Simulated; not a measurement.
# Hf2W4, PBE0: a self-consistent calculation at fixed positions

Program: an electronic-structure code (development build), plane waves with its own PAW datasets. The cell matches entry 1538989 of the Crystallography Open Database, at 1.014 times its volume per atom.

## Input

Lengths are in Å, energies in eV and positions fractional. Keys for the starting density, mixing and convergence are left out.

```yaml
crystal:
  lattice:
    - [0.0, 3.80947753, 3.80947753]
    - [3.80947753, 0.0, 3.80947753]
    - [3.80947753, 3.80947753, 0.0]
  atoms:
    - { symbol: Hf, position: [0.0, 0.0, 0.0], spin: 0.0 }
    - { symbol: Hf, position: [0.25, 0.25, 0.25], spin: 0.0 }
    - { symbol: W, position: [0.625, 0.625, 0.625], spin: 1.0 }
    - { symbol: W, position: [0.125, 0.625, 0.625], spin: 1.0 }
    - { symbol: W, position: [0.625, 0.625, 0.125], spin: 1.0 }
    - { symbol: W, position: [0.625, 0.125, 0.625], spin: 1.0 }
kpoints:
  mp_grid: { grid: [3, 3, 3], shift: [0, 0, 0] }
magnetization:
  spin_polarized: true
scf:
  occupations: { method: fermi_dirac }
hamiltonian:
  pseudopotentials: { kind: paw }
  xc: pbe0
basis:
  ecutwfc: 420
```

## Result

The hybrid ran on the mesh above. Its free energy and density were then corrected to a 4×4×4 mesh, by adding the change that a PBE run showed between the two meshes.

- Free energy: -72972.5691 eV per cell, -12162.0949 eV per atom (its zero depends on the PAW datasets)
- Valence electrons: 108
- k-points at the start of the run: 4
- Spin: collinear, with every site's spin moment under 0.01 μB

Electrons near each atom are the smooth valence density's integral over a sphere (radii in Å: Hf 1.40, W 1.40). The spheres may overlap, only waves up to 11 Å⁻¹ are summed, and the values aren't ionic charges.

| Atom | Electrons |
|---|---|
| Hf 1 | 23.86 |
| Hf 2 | 23.86 |
| W 3 | 12.63 |
| W 4 | 12.63 |
| W 5 | 12.63 |
| W 6 | 12.63 |

Long-wave Fourier components of the smooth valence density, as its integral over the cell times exp(-iG·r), in electrons:

| h k l | d, Å | Re | Im |
|---|---|---|---|
| 0 0 1 | 4.399 | 6.69 | -6.69 |
| 0 1 0 | 4.399 | 6.69 | -6.69 |
| 1 0 0 | 4.399 | 6.69 | -6.69 |
| 1 1 1 | 4.399 | 6.69 | 6.69 |
| 0 1 -1 | 2.694 | 32.2 | 0.00 |
| 1 0 -1 | 2.694 | 32.2 | 0.00 |
| 1 1 2 | 2.694 | 32.2 | 0.00 |
| 1 -1 0 | 2.694 | 32.2 | 0.00 |
| 1 2 1 | 2.694 | 32.2 | 0.00 |
| 2 1 1 | 2.694 | 32.2 | 0.00 |
| 0 1 2 | 2.297 | 21.0 | 21.0 |
| 0 2 1 | 2.297 | 21.0 | 21.0 |
| 1 0 2 | 2.297 | 21.0 | 21.0 |
| 1 -1 1 | 2.297 | 21.0 | -21.0 |

This state isn't known to be the ground state.
